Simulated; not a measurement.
# Cd2C2Se6, PBE: a self-consistent calculation at fixed positions

Program: an electronic-structure code (development build), plane waves with its own PAW datasets. The cell is a known structure type with other elements put in, at an estimated volume. It was generated, and needn't be a real material.

## Input

Lengths are in Å, energies in eV and positions fractional. Keys for the starting density, mixing and convergence are left out.

```yaml
crystal:
  lattice:
    - [3.153301, 5.461676, 0.0]
    - [-3.153301, 5.461676, 0.0]
    - [-3.153301, 1.820555, 6.582891]
  atoms:
    - { symbol: Cd, position: [0.3291, 0.3418, 0.9873] }
    - { symbol: Cd, position: [0.67128, 0.65744, 0.01394] }
    - { symbol: C, position: [0.0567, 0.8866, 0.17] }
    - { symbol: C, position: [0.9424, 0.1152, 0.8271] }
    - { symbol: Se, position: [0.7651, 0.1362, 0.2603] }
    - { symbol: Se, position: [0.0987, 0.5048, 0.2603] }
    - { symbol: Se, position: [0.3965, 0.8384, 0.2603] }
    - { symbol: Se, position: [0.2303, 0.8648, 0.7413] }
    - { symbol: Se, position: [0.9049, 0.489, 0.7413] }
    - { symbol: Se, position: [0.6061, 0.1636, 0.7413] }
kpoints:
  mp_grid: { grid: [4, 4, 3], shift: [0.0, 0.5, 0.0] }
magnetization:
  spin_polarized: false
scf:
  occupations: { method: fermi_dirac }
  lower_state_search: "off"
hamiltonian:
  pseudopotentials: { kind: paw }
  xc: pbe
basis:
  ecutwfc: 420
```

## Result

- Free energy: -49821.6705 eV per cell, -4982.1671 eV per atom (its zero depends on the PAW datasets)
- Energy extrapolated to zero smearing: -49821.5609 eV per cell
- Valence electrons: 144
- k-points at the start of the run: 24
- Spin: not polarised

Electrons near each atom are the smooth valence density's integral over a sphere (radii in Å: Cd 1.40, C 1.06, Se 1.40). The spheres may overlap, only waves up to 11 Å⁻¹ are summed, and the values aren't ionic charges.

| Atom | Electrons |
|---|---|
| Cd 1 | 18.75 |
| Cd 2 | 18.73 |
| C 3 | 3.47 |
| C 4 | 3.52 |
| Se 5 | 14.93 |
| Se 6 | 14.93 |
| Se 7 | 14.93 |
| Se 8 | 14.95 |
| Se 9 | 14.95 |
| Se 10 | 14.95 |

Long-wave Fourier components of the smooth valence density, as its integral over the cell times exp(-iG·r), in electrons:

| h k l | d, Å | Re | Im |
|---|---|---|---|
| 0 0 1 | 6.583 | 34.2 | -0.09 |
| 1 1 0 | 5.264 | -6.45 | 0.00 |
| 0 1 1 | 5.264 | -6.44 | 0.01 |
| 1 0 0 | 5.264 | -6.45 | 0.00 |
| 0 1 0 | 4.779 | -8.73 | -0.74 |
| 1 0 -1 | 4.779 | -8.74 | -0.75 |
| 1 1 1 | 4.779 | -8.75 | 0.75 |
| 1 1 -1 | 3.663 | -16.1 | -0.72 |
| 0 1 2 | 3.663 | -16.1 | 0.73 |
| 1 0 1 | 3.663 | -16.1 | 0.72 |
| 0 0 2 | 3.291 | -42.5 | 0.41 |
| 0 1 -1 | 3.200 | -21.8 | -0.04 |
| 1 0 -2 | 3.200 | -21.8 | -0.05 |
| 1 1 2 | 3.200 | -21.8 | 0.05 |

This state isn't known to be the ground state.
